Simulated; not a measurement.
# Ni2MnSb, PBE: a self-consistent calculation at fixed positions

Program: an electronic-structure code (development build), plane waves with its own PAW datasets. The cell is strained, with displaced atoms. It was generated, and needn't be a real material.

## Input

Lengths are in Å, energies in eV and positions fractional. Keys for the starting density, mixing and convergence are left out.

```yaml
crystal:
  lattice:
    - [0.021532, 3.026815, 3.034597]
    - [3.060064, -0.007061, 3.063191]
    - [3.000928, 2.996273, 0.052075]
  atoms:
    - { symbol: Ni, position: [0.31337, 0.212726, 0.257305] }
    - { symbol: Ni, position: [0.76903, 0.719526, 0.748746] }
    - { symbol: Mn, position: [0.481863, 0.543965, 0.493046] }
    - { symbol: Sb, position: [0.922162, 0.006956, 0.062855] }
kpoints:
  mp_grid: { grid: [5, 5, 5], shift: [0.0, 0.0, 0.0] }
magnetization:
  spin_polarized: false
scf:
  occupations: { method: tetrahedron }
  lower_state_search: "off"
hamiltonian:
  pseudopotentials: { kind: paw }
  xc: pbe
basis:
  ecutwfc: 420
```

## Result

- Free energy: -22060.4610 eV per cell, -5515.1153 eV per atom (its zero depends on the PAW datasets)
- Valence electrons: 66
- k-points at the start of the run: 63
- Spin: not polarised

Electrons near each atom are the smooth valence density's integral over a sphere (radii in Å: Ni 1.38, Mn 1.40, Sb 1.40). The spheres may overlap, only waves up to 11 Å⁻¹ are summed, and the values aren't ionic charges.

| Atom | Electrons |
|---|---|
| Ni 1 | 18.11 |
| Ni 2 | 17.92 |
| Mn 3 | 14.59 |
| Sb 4 | 13.56 |

Long-wave Fourier components of the smooth valence density, as the integral over the cell of the density times exp(-iG·r), in electrons:

| h k l | d, Å | Re | Im |
|---|---|---|---|
| 0 1 0 | 3.522 | -0.36 | 2.81 |
| 1 1 1 | 3.511 | 2.87 | 1.58 |
| 1 0 0 | 3.478 | -6.46 | 4.43 |
| 0 0 1 | 3.432 | -2.97 | -4.28 |
| 1 1 0 | 3.022 | -8.81 | 3.42 |
| 0 1 1 | 3.019 | -8.62 | -11.6 |
| 1 0 1 | 3.015 | -6.75 | 9.97 |
| 1 2 1 | 2.165 | 35.8 | 0.20 |
| 1 -1 0 | 2.147 | 32.3 | -3.72 |
| 2 1 1 | 2.143 | 33.5 | -3.59 |
| 0 1 -1 | 2.126 | 34.8 | 4.70 |
| 1 1 2 | 2.120 | 35.4 | -4.51 |
| 1 0 -1 | 2.108 | 32.8 | 0.12 |
| 0 2 1 | 1.839 | -1.61 | 0.78 |

This state isn't known to be the ground state. Spin polarisation was switched off, and a magnetic state may lie much lower.
